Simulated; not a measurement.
# Sr2Mg2F8, a composed functional: a self-consistent calculation at fixed positions

Program: an electronic-structure code (development build), plane waves with its own PAW datasets. The cell is strained, with displaced atoms. It was generated, and needn't be a real material.

## Input

Lengths are in Å, energies in eV and positions fractional. Keys for the starting density, mixing and convergence are left out.

```yaml
crystal:
  lattice:
    - [3.902337, -0.016601, 0.013346]
    - [1.981715, -7.254762, 0.010522]
    - [-0.019112, 0.002995, -5.595478]
  atoms:
    - { symbol: Sr, position: [0.329317, 0.321323, 0.95025] }
    - { symbol: Sr, position: [0.710292, 0.674253, 0.465022] }
    - { symbol: Mg, position: [0.875317, 0.18783, 0.394804] }
    - { symbol: Mg, position: [0.093666, 0.8282, 0.895464] }
    - { symbol: F, position: [0.848036, 0.295643, 0.68464] }
    - { symbol: F, position: [0.182436, 0.677899, 0.18034] }
    - { symbol: F, position: [0.065962, 0.923499, 0.571382] }
    - { symbol: F, position: [0.975713, 0.053308, 0.068402] }
    - { symbol: F, position: [0.844646, 0.401875, 0.21104] }
    - { symbol: F, position: [0.212108, 0.592379, 0.725213] }
    - { symbol: F, position: [0.419891, 0.171002, 0.370941] }
    - { symbol: F, position: [0.638685, 0.826532, 0.89744] }
kpoints:
  mp_grid: { grid: [5, 3, 3], shift: [0.0, 0.0, 0.0] }
magnetization:
  spin_polarized: false
scf:
  occupations: { method: gaussian, width: 0.0227 }
  lower_state_search: "off"
hamiltonian:
  pseudopotentials: { kind: paw }
  xc:
    exchange: { pbe: { weight: 1.0, kappa: 1.247, mu: 0.2307 } }
    correlation: lda
basis:
  ecutwfc: 420
```

## Result

- Free energy: -17662.8185 eV per cell, -1471.9015 eV per atom (its zero depends on the PAW datasets)
- Energy extrapolated to zero smearing: -17662.8185 eV per cell
- Valence electrons: 96
- k-points at the start of the run: 23
- Spin: not polarised

Electrons near each atom are the smooth valence density's integral over a sphere (radii in Å: Sr 1.40, Mg 1.40, F 0.96). The spheres may overlap, only waves up to 11 Å⁻¹ are summed, and the values aren't ionic charges.

| Atom | Electrons |
|---|---|
| Sr 1 | 8.07 |
| Sr 2 | 8.03 |
| Mg 3 | 10.41 |
| Mg 4 | 10.55 |
| F 5 | 6.82 |
| F 6 | 6.79 |
| F 7 | 6.79 |
| F 8 | 6.80 |
| F 9 | 6.82 |
| F 10 | 6.82 |
| F 11 | 6.81 |
| F 12 | 6.82 |

Long-wave Fourier components of the smooth valence density, as its integral over the cell times exp(-iG·r), in electrons:

| h k l | d, Å | Re | Im |
|---|---|---|---|
| 0 1 0 | 7.246 | 3.10 | -0.10 |
| 0 0 1 | 5.595 | 1.43 | 0.09 |
| 0 1 -1 | 4.431 | 12.3 | 7.13 |
| 0 1 1 | 4.426 | -11.2 | 7.94 |
| 1 1 0 | 3.776 | 17.1 | 2.40 |
| 1 0 0 | 3.760 | 21.0 | 0.41 |
| 0 2 0 | 3.623 | -19.5 | 0.56 |
| 1 1 -1 | 3.140 | 5.42 | 7.27 |
| 1 0 -1 | 3.130 | -4.86 | -10.3 |
| 1 1 1 | 3.120 | -6.76 | 10.6 |
| 1 0 1 | 3.112 | 6.53 | -9.15 |
| 1 2 0 | 3.048 | -0.78 | -0.20 |
| 0 2 -1 | 3.043 | 16.9 | 15.1 |
| 0 2 1 | 3.040 | -13.1 | 14.0 |

This state isn't known to be the ground state.
